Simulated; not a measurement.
# Se4Cr2Ag2, PBE: a self-consistent calculation at fixed positions

Program: an electronic-structure code (development build), plane waves with its own PAW datasets. The cell matches entry 1509271 of the Crystallography Open Database, at 1.016 times its volume per atom.

## Input

Lengths are in Å, energies in eV and positions fractional. Keys for the starting density, mixing and convergence are left out.

```yaml
crystal:
  lattice:
    - [3.710766, 0.0, 0.0]
    - [-3.710766, 6.427236, 0.0]
    - [-1.855383, 1.071206, 7.111209]
  atoms:
    - { symbol: Se, position: [0.14, 0.43, 0.42] }
    - { symbol: Se, position: [0.14, 0.93, 0.42] }
    - { symbol: Cr, position: [0.73, 0.135, 0.19] }
    - { symbol: Cr, position: [0.73, 0.635, 0.19] }
    - { symbol: Ag, position: [0.27, 0.365, 0.81] }
    - { symbol: Ag, position: [0.27, 0.865, 0.81] }
    - { symbol: Se, position: [0.0, 0.0, 0.0] }
    - { symbol: Se, position: [0.0, 0.5, 0.0] }
kpoints:
  mp_grid: { grid: [6, 3, 3], shift: [0.5, 0.0, 0.5] }
magnetization:
  spin_polarized: true
  magnetic_field: 359.22
scf:
  occupations: { method: fermi_dirac }
hamiltonian:
  pseudopotentials: { kind: paw }
  xc: pbe
basis:
  ecutwfc: 420
```

## Result

- Free energy: -43813.1420 eV per cell, -5476.6427 eV per atom (its zero depends on the PAW datasets)
- Energy extrapolated to zero smearing: -43813.0880 eV per cell
- Valence electrons: 130
- k-points at the start of the run: 27
- Spin: collinear
- Total spin moment of the cell: about 6.0 μB

Electrons near each atom are the smooth valence density's integral over a sphere (radii in Å: Se 1.40, Cr 1.40, Ag 1.40). The spheres may overlap, only waves up to 11 Å⁻¹ are summed, and the values aren't ionic charges. The spin moments are the program's own, from other spheres that don't overlap.

| Atom | Electrons | Spin moment, μB |
|---|---|---|
| Se 1 | 14.92 | -0.22 |
| Se 2 | 14.92 | -0.22 |
| Cr 3 | 13.14 | 2.99 |
| Cr 4 | 13.14 | 2.99 |
| Ag 5 | 18.11 | -0.01 |
| Ag 6 | 18.11 | -0.01 |
| Se 7 | 15.35 | -0.09 |
| Se 8 | 15.35 | -0.09 |

Long-wave Fourier components of the smooth valence density, as its integral over the cell times exp(-iG·r), in electrons:

| h k l | d, Å | Re | Im |
|---|---|---|---|
| 0 0 1 | 7.111 | 25.8 | -5.58 |
| 0 0 2 | 3.556 | 1.36 | 25.4 |
| 0 2 0 | 3.178 | 31.2 | 24.1 |
| 1 0 0 | 3.178 | 31.2 | -24.1 |
| 1 -2 -1 | 3.178 | 31.2 | 24.1 |
| 0 2 1 | 3.077 | -25.3 | -20.0 |
| 1 0 -1 | 3.077 | -25.3 | 20.0 |
| 1 -2 0 | 3.077 | -25.3 | -20.0 |
| 0 2 -1 | 2.753 | 37.7 | -4.58 |
| 1 0 1 | 2.753 | 37.7 | 4.58 |
| 1 -2 -2 | 2.753 | 37.7 | -4.58 |
| 0 2 2 | 2.567 | -9.57 | 13.9 |
| 1 0 -2 | 2.567 | -9.57 | -14.0 |
| 1 -2 1 | 2.567 | -9.57 | 14.0 |

This state isn't known to be the ground state.
